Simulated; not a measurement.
# YbCoSn4Pt, PBE: a self-consistent calculation at fixed positions

Program: an electronic-structure code (development build), plane waves with its own PAW datasets. The cell is a crystal's, with a point defect. It was generated, and needn't be a real material.

## Input

Lengths are in Å, energies in eV and positions fractional. Keys for the starting density, mixing and convergence are left out.

```yaml
crystal:
  lattice:
    - [4.573383, 0.035931, 0.026821]
    - [0.035931, 4.553467, -0.104348]
    - [0.043061, -0.167529, 7.476181]
  atoms:
    - { symbol: Yb, position: [0.003302, 0.992505, 0.991776] }
    - { symbol: Co, position: [0.013667, 0.9957, 0.504977] }
    - { symbol: Sn, position: [0.498591, 0.524885, 0.001576] }
    - { symbol: Sn, position: [0.494986, 0.999688, 0.315742] }
    - { symbol: Sn, position: [0.984206, 0.50306, 0.309957] }
    - { symbol: Pt, position: [0.47841, 0.00363, 0.697763] }
    - { symbol: Sn, position: [0.010981, 0.468349, 0.691891] }
kpoints:
  mp_grid: { grid: [4, 4, 3], shift: [0.5, 0.5, 0.5] }
magnetization:
  spin_polarized: false
scf:
  occupations: { method: fermi_dirac, width: 0.0549 }
  lower_state_search: "off"
hamiltonian:
  pseudopotentials: { kind: paw }
  xc: pbe
basis:
  ecutwfc: 420
```

## Result

- Free energy: -55542.4583 eV per cell, -7934.6369 eV per atom (its zero depends on the PAW datasets)
- Energy extrapolated to zero smearing: -55542.4341 eV per cell
- Valence electrons: 115
- k-points at the start of the run: 24
- Spin: not polarised

Electrons near each atom are the smooth valence density's integral over a sphere (radii in Å: Yb 1.40, Co 1.39, Sn 1.40, Pt 1.40). The spheres may overlap, only waves up to 11 Å⁻¹ are summed, and the values aren't ionic charges.

| Atom | Electrons |
|---|---|
| Yb 1 | 22.09 |
| Co 2 | 16.74 |
| Sn 3 | 12.24 |
| Sn 4 | 12.28 |
| Sn 5 | 12.31 |
| Pt 6 | 16.87 |
| Sn 7 | 12.26 |

Long-wave Fourier components of the smooth valence density, as its integral over the cell times exp(-iG·r), in electrons:

| h k l | d, Å | Re | Im |
|---|---|---|---|
| 0 0 1 | 7.470 | -0.84 | 5.74 |
| 1 0 0 | 4.573 | 20.3 | -3.76 |
| 0 1 0 | 4.550 | 27.9 | 0.80 |
| 0 1 -1 | 3.966 | -8.68 | -2.44 |
| 1 0 1 | 3.921 | -1.18 | -0.56 |
| 1 0 -1 | 3.879 | -7.19 | 3.20 |
| 0 1 1 | 3.809 | -4.06 | 7.83 |
| 0 0 2 | 3.735 | 10.9 | 0.18 |
| 1 1 0 | 3.252 | 1.28 | -5.05 |
| 1 -1 0 | 3.200 | 1.60 | -2.07 |
| 1 1 -1 | 3.008 | 23.1 | 2.72 |
| 1 -1 1 | 2.985 | 22.8 | 0.53 |
| 1 1 1 | 2.956 | 25.3 | -0.46 |
| 0 1 -2 | 2.953 | 19.9 | 3.39 |

This state isn't known to be the ground state.
